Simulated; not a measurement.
# Sb2Na2Ti2O, r2SCAN: a self-consistent calculation at fixed positions

Program: an electronic-structure code (development build), plane waves with its own PAW datasets. The cell is a slab in vacuum. It was generated, and needn't be a real material.

## Input

Lengths are in Å, energies in eV and positions fractional. Keys for the starting density, mixing and convergence are left out.

```yaml
crystal:
  lattice:
    - [4.106888, 0.0, 0.0]
    - [2.067257, -8.444971, 0.0]
    - [0.0, 0.0, 11.449809]
  atoms:
    - { symbol: Sb, position: [0.136386, 0.822955, 0.18208] }
    - { symbol: Sb, position: [0.894822, 0.258571, 0.103671] }
    - { symbol: Na, position: [0.270379, 0.460431, 0.25603] }
    - { symbol: Na, position: [0.665572, 0.666627, 0.014682] }
    - { symbol: Ti, position: [0.432649, 0.045935, 0.152933] }
    - { symbol: Ti, position: [0.918865, 0.10814, 0.331039] }
    - { symbol: O, position: [0.400507, 0.121342, 0.317745] }
kpoints:
  mp_grid: { grid: [5, 2, 1], shift: [0.0, 0.0, 0.0] }
magnetization:
  spin_polarized: false
scf:
  occupations: { method: methfessel_paxton, width: 0.0224 }
  lower_state_search: "off"
hamiltonian:
  pseudopotentials: { kind: paw }
  xc: r2scan
basis:
  ecutwfc: 500
```

## Result

- Free energy: -21554.1128 eV per cell, -3079.1590 eV per atom (its zero depends on the PAW datasets)
- Energy extrapolated to zero smearing: -21554.1123 eV per cell
- Valence electrons: 78
- k-points at the start of the run: 6
- Spin: not polarised

Electrons near each atom are the smooth valence density's integral over a sphere (radii in Å: Sb 1.40, Na 1.40, Ti 1.40, O 0.95). The spheres may overlap, only waves up to 11 Å⁻¹ are summed, and the values aren't ionic charges.

| Atom | Electrons |
|---|---|
| Sb 1 | 13.25 |
| Sb 2 | 13.22 |
| Na 3 | 8.20 |
| Na 4 | 8.19 |
| Ti 5 | 11.03 |
| Ti 6 | 10.83 |
| O 7 | 5.70 |

Long-wave Fourier components of the smooth valence density, as its integral over the cell times exp(-iG·r), in electrons:

| h k l | d, Å | Re | Im |
|---|---|---|---|
| 0 0 1 | 11.450 | 24.4 | -56.3 |
| 0 1 0 | 8.445 | 16.4 | -10.4 |
| 0 1 1 | 6.796 | -12.1 | -11.4 |
| 0 1 -1 | 6.796 | 8.54 | 20.3 |
| 0 0 2 | 5.725 | -17.9 | -19.8 |
| 0 1 2 | 4.739 | -6.31 | 2.41 |
| 0 1 -2 | 4.739 | -13.0 | 7.23 |
| 0 2 0 | 4.223 | -5.85 | -11.4 |
| 1 1 0 | 3.992 | 7.15 | -7.28 |
| 1 0 0 | 3.989 | 6.62 | -5.00 |
| 0 2 1 | 3.962 | -16.5 | 0.54 |
| 0 2 -1 | 3.962 | -7.48 | 2.81 |
| 0 0 3 | 3.817 | -1.23 | -1.78 |
| 1 1 1 | 3.770 | 1.10 | -20.1 |

This state isn't known to be the ground state.
